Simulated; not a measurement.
# Li8Br4Cl4, a composed functional: a self-consistent calculation at fixed positions

Program: an electronic-structure code (development build), plane waves with its own PAW datasets. The cell is a known structure type with other elements put in, at an estimated volume, with no exact symmetry. It was generated, and needn't be a real material.

## Input

Lengths are in Å, energies in eV and positions fractional. Keys for the starting density, mixing and convergence are left out.

```yaml
crystal:
  lattice:
    - [7.13363908, -0.09776594, -0.07283419]
    - [-0.11382709, 7.72429135, 0.07035696]
    - [-0.07814738, 0.06482853, 7.16765468]
  atoms:
    - { symbol: Li, position: [0.356656, 0.366513, 0.043166] }
    - { symbol: Li, position: [0.175824, 0.117346, 0.615084] }
    - { symbol: Li, position: [0.121038, 0.646289, 0.558319] }
    - { symbol: Li, position: [0.320227, 0.880501, 0.11021] }
    - { symbol: Li, position: [0.86454, 0.180164, 0.967934] }
    - { symbol: Li, position: [0.689452, 0.387569, 0.400709] }
    - { symbol: Li, position: [0.632706, 0.864031, 0.469893] }
    - { symbol: Li, position: [0.793045, 0.587038, 0.884342] }
    - { symbol: Br, position: [0.193925, 0.641709, 0.908653] }
    - { symbol: Br, position: [0.261771, 0.376886, 0.381815] }
    - { symbol: Br, position: [0.735007, 0.895939, 0.087728] }
    - { symbol: Br, position: [0.784799, 0.127449, 0.581409] }
    - { symbol: Cl, position: [0.203379, 0.116907, 0.933646] }
    - { symbol: Cl, position: [0.292164, 0.872797, 0.433855] }
    - { symbol: Cl, position: [0.706688, 0.376857, 0.064422] }
    - { symbol: Cl, position: [0.774763, 0.60947, 0.569108] }
kpoints:
  mp_grid: { grid: [3, 3, 3], shift: [0.0, 0.5, 0.0] }
magnetization:
  spin_polarized: false
scf:
  occupations: { method: fermi_dirac }
  lower_state_search: "off"
hamiltonian:
  pseudopotentials: { kind: paw }
  xc: { exchange: slater, correlation: pbe }
basis:
  ecutwfc: 420
```

## Result

- Free energy: -16335.9361 eV per cell, -1020.9960 eV per atom (its zero depends on the PAW datasets)
- Energy extrapolated to zero smearing: -16335.9361 eV per cell
- Valence electrons: 80
- k-points at the start of the run: 14
- Spin: not polarised

Electrons near each atom are the smooth valence density's integral over a sphere (radii in Å: Li 1.40, Br 1.40, Cl 1.28). The spheres may overlap, only waves up to 11 Å⁻¹ are summed, and the values aren't ionic charges.

| Atom | Electrons |
|---|---|
| Li 1 | 2.74 |
| Li 2 | 2.67 |
| Li 3 | 2.75 |
| Li 4 | 2.74 |
| Li 5 | 3.02 |
| Li 6 | 2.86 |
| Li 7 | 2.77 |
| Li 8 | 2.92 |
| Br 9 | 6.06 |
| Br 10 | 6.04 |
| Br 11 | 6.02 |
| Br 12 | 6.06 |
| Cl 13 | 6.20 |
| Cl 14 | 6.20 |
| Cl 15 | 6.26 |
| Cl 16 | 6.23 |

Long-wave Fourier components of the smooth valence density, as its integral over the cell times exp(-iG·r), in electrons:

| h k l | d, Å | Re | Im |
|---|---|---|---|
| 0 1 0 | 7.721 | -0.21 | -0.86 |
| 0 0 1 | 7.166 | 0.56 | -0.36 |
| 1 0 0 | 7.130 | 1.90 | 0.68 |
| 1 -1 0 | 5.313 | -1.87 | -3.11 |
| 0 1 1 | 5.299 | -0.96 | -4.56 |
| 0 1 -1 | 5.207 | 1.24 | -4.16 |
| 1 1 0 | 5.166 | 1.55 | -4.34 |
| 1 0 -1 | 5.107 | 1.76 | -8.64 |
| 1 0 1 | 5.003 | -0.21 | 7.27 |
| 1 -1 -1 | 4.326 | 0.47 | -1.07 |
| 1 -1 1 | 4.213 | 4.33 | -0.79 |
| 1 1 -1 | 4.197 | 1.19 | 1.52 |
| 1 1 1 | 4.184 | 4.56 | 0.90 |
| 0 2 0 | 3.861 | 0.82 | 0.74 |

This state isn't known to be the ground state.
